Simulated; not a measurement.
# Cr4H4, r2SCAN: a self-consistent calculation at fixed positions

Program: an electronic-structure code (development build), plane waves with its own PAW datasets. The cell is a known structure type with other elements put in, at an estimated volume. It was generated, and needn't be a real material.

## Input

Lengths are in Å, energies in eV and positions fractional. Keys for the starting density, mixing and convergence are left out.

```yaml
crystal:
  lattice:
    - [4.57125, 0.0, 0.0]
    - [0.0, 4.250461, 0.0]
    - [0.0, 0.0, 2.704839]
  atoms:
    - { symbol: Cr, position: [0.189, 0.002, 0.25] }
    - { symbol: Cr, position: [0.811, 0.998, 0.75] }
    - { symbol: Cr, position: [0.689, 0.498, 0.75] }
    - { symbol: Cr, position: [0.311, 0.502, 0.25] }
    - { symbol: H, position: [0.572, 0.231, 0.25] }
    - { symbol: H, position: [0.428, 0.769, 0.75] }
    - { symbol: H, position: [0.072, 0.269, 0.75] }
    - { symbol: H, position: [0.928, 0.731, 0.25] }
kpoints:
  mp_grid: { grid: [4, 4, 7], shift: [0.0, 0.5, 0.0] }
magnetization:
  spin_polarized: false
scf:
  occupations: { method: gaussian, width: 0.0319 }
  lower_state_search: "off"
hamiltonian:
  pseudopotentials: { kind: paw }
  xc: r2scan
basis:
  ecutwfc: 500
```

## Result

- Free energy: -13588.3134 eV per cell, -1698.5392 eV per atom (its zero depends on the PAW datasets)
- Energy extrapolated to zero smearing: -13588.3109 eV per cell
- Valence electrons: 60
- k-points at the start of the run: 24
- Spin: not polarised

Electrons near each atom are the smooth valence density's integral over a sphere (radii in Å: Cr 1.40, H 0.66). The spheres may overlap, only waves up to 11 Å⁻¹ are summed, and the values aren't ionic charges.

| Atom | Electrons |
|---|---|
| Cr 1 | 14.67 |
| Cr 2 | 14.67 |
| Cr 3 | 14.67 |
| Cr 4 | 14.67 |
| H 5 | 0.78 |
| H 6 | 0.78 |
| H 7 | 0.78 |
| H 8 | 0.78 |

Long-wave Fourier components of the smooth valence density, as the integral over the cell of the density times exp(-iG·r), in electrons:

| h k l | d, Å | Re | Im |
|---|---|---|---|
| 1 1 0 | 3.113 | 14.5 | 0.00 |
| 1 -1 0 | 3.113 | 14.5 | 0.00 |
| 1 0 1 | 2.328 | -27.9 | 0.00 |
| 1 0 -1 | 2.328 | 27.9 | 0.00 |
| 2 0 0 | 2.286 | -20.5 | 0.00 |
| 0 2 0 | 2.125 | 26.3 | 0.00 |
| 1 1 1 | 2.042 | 1.49 | 0.00 |
| 1 1 -1 | 2.042 | -1.49 | 0.00 |
| 1 -1 1 | 2.042 | -1.49 | 0.00 |
| 1 -1 -1 | 2.042 | 1.49 | 0.00 |
| 2 1 0 | 2.013 | -1.55 | 0.00 |
| 2 -1 0 | 2.013 | 1.55 | 0.00 |
| 1 2 0 | 1.927 | -0.43 | 0.00 |
| 1 -2 0 | 1.927 | 0.43 | 0.00 |

This state isn't known to be the ground state. Spin polarisation was switched off, and a magnetic state may lie much lower.
